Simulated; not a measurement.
# PdO, PBE +U: a self-consistent calculation at fixed positions

Program: an electronic-structure code (development build), plane waves with its own PAW datasets. The cell is a known structure type with other elements put in, at an estimated volume. It was generated, and needn't be a real material.

## Input

Lengths are in Å, energies in eV and positions fractional. Keys for the starting density, mixing and convergence are left out.

```yaml
crystal:
  lattice:
    - [0.0, 2.28334047, 2.28334047]
    - [2.28334047, 0.0, 2.28334047]
    - [2.28334047, 2.28334047, 0.0]
  atoms:
    - { symbol: Pd, position: [0.0, 0.0, 0.0], spin: 2.0 }
    - { symbol: O, position: [0.5, 0.5, 0.5] }
kpoints:
  mp_grid: { grid: [7, 7, 7], shift: [0.0, 0.0, 0.0] }
magnetization:
  spin_polarized: true
scf:
  occupations: { method: fermi_dirac, width: 0.0389 }
hamiltonian:
  pseudopotentials: { kind: paw }
  xc: pbe
  hubbard:
    projectors: all-electron-ortho-atomic
    sites: [{ species: Pd, l: d, u_eff: 3.95 }]
basis:
  ecutwfc: 420
```

## Result

- Free energy: -7536.1099 eV per cell, -3768.0550 eV per atom (its zero depends on the PAW datasets)
- Energy extrapolated to zero smearing: -7536.1074 eV per cell
- Valence electrons: 24
- k-points at the start of the run: 172 (the crystal's symmetry wasn't imposed)
- Spin: collinear
- Total spin moment of the cell: about 1.4 μB

Electrons near each atom are the smooth valence density's integral over a sphere (radii in Å: Pd 1.40, O 0.95). The spheres may overlap, only waves up to 11 Å⁻¹ are summed, and the values aren't ionic charges. The spin moments are the program's own, from other spheres that don't overlap.

| Atom | Electrons | Spin moment, μB |
|---|---|---|
| Pd 1 | 17.05 | 0.95 |
| O 2 | 5.53 | 0.29 |

Eigenvalues of the Hubbard occupation matrices (spin up; spin down):

- Pd 1 4d: 0.92 0.96 1.00 1.00 1.00; 0.30 0.59 0.99 0.99 0.99

Long-wave Fourier components of the smooth valence density, as the integral over the cell of the density times exp(-iG·r), in electrons:

| h k l | d, Å | Re | Im |
|---|---|---|---|
| 0 0 1 | 2.637 | 6.37 | 0.00 |
| 0 1 0 | 2.637 | 6.37 | 0.00 |
| 1 0 0 | 2.637 | 6.37 | 0.00 |
| 1 1 1 | 2.637 | 6.37 | 0.00 |
| 0 1 1 | 2.283 | 12.4 | 0.00 |
| 1 0 1 | 2.283 | 12.3 | 0.00 |
| 1 1 0 | 2.283 | 12.3 | 0.00 |
| 1 2 1 | 1.615 | 7.16 | 0.00 |
| 2 1 1 | 1.615 | 7.09 | 0.00 |
| 0 1 -1 | 1.615 | 7.09 | 0.00 |
| 1 0 -1 | 1.615 | 7.16 | 0.00 |
| 1 1 2 | 1.615 | 7.16 | 0.00 |
| 1 -1 0 | 1.615 | 7.16 | 0.00 |
| 0 1 2 | 1.377 | 1.96 | 0.00 |

A later search on this cell and these settings reached a state 6.1 meV per atom lower, so the state above isn't the ground state.
